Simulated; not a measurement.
# RhLu, HSE06: a self-consistent calculation at fixed positions

Program: an electronic-structure code (development build), plane waves with its own PAW datasets. The cell is a known structure type with other elements put in, at an estimated volume. It was generated, and needn't be a real material.

## Input

Lengths are in Å, energies in eV and positions fractional. Keys for the starting density, mixing and convergence are left out.

```yaml
crystal:
  lattice:
    - [3.333806, 0.0, 0.0]
    - [0.0, 3.333806, 0.0]
    - [0.0, 0.0, 3.333806]
  atoms:
    - { symbol: Rh, position: [0.0, 0.0, 0.0] }
    - { symbol: Lu, position: [0.5, 0.5, 0.5] }
kpoints:
  mp_grid: { grid: [4, 4, 4], shift: [0, 0, 0] }
magnetization:
  spin_polarized: false
scf:
  occupations: { method: fermi_dirac }
hamiltonian:
  pseudopotentials: { kind: paw }
  xc: hse06
basis:
  ecutwfc: 420
```

## Result

The hybrid ran on the mesh above. Its free energy and density were then corrected to a 5×5×5 mesh, by adding the change that a PBE run showed between the two meshes.

- Free energy: -21139.2024 eV per cell, -10569.6012 eV per atom (its zero depends on the PAW datasets)
- Valence electrons: 42
- k-points at the start of the run: 10
- Spin: not polarised

Electrons near each atom are the smooth valence density's integral over a sphere (radii in Å: Rh 1.40, Lu 1.40). The spheres may overlap, only waves up to 11 Å⁻¹ are summed, and the values aren't ionic charges.

| Atom | Electrons |
|---|---|
| Rh 1 | 16.36 |
| Lu 2 | 23.02 |

Long-wave Fourier components of the smooth valence density, as its integral over the cell times exp(-iG·r), in electrons:

| h k l | d, Å | Re | Im |
|---|---|---|---|
| 0 0 1 | 3.334 | -6.51 | 0.00 |
| 0 1 0 | 3.334 | -6.51 | 0.00 |
| 1 0 0 | 3.334 | -6.51 | 0.00 |
| 0 1 1 | 2.357 | 22.9 | 0.00 |
| 0 1 -1 | 2.357 | 22.9 | 0.00 |
| 1 0 1 | 2.357 | 22.9 | 0.00 |
| 1 0 -1 | 2.357 | 22.9 | 0.00 |
| 1 1 0 | 2.357 | 22.9 | 0.00 |
| 1 -1 0 | 2.357 | 22.9 | 0.00 |
| 1 1 1 | 1.925 | -5.91 | 0.00 |
| 1 1 -1 | 1.925 | -5.91 | 0.00 |
| 1 -1 1 | 1.925 | -5.91 | 0.00 |
| 1 -1 -1 | 1.925 | -5.91 | 0.00 |
| 0 0 2 | 1.667 | 14.9 | 0.00 |

This state isn't known to be the ground state.
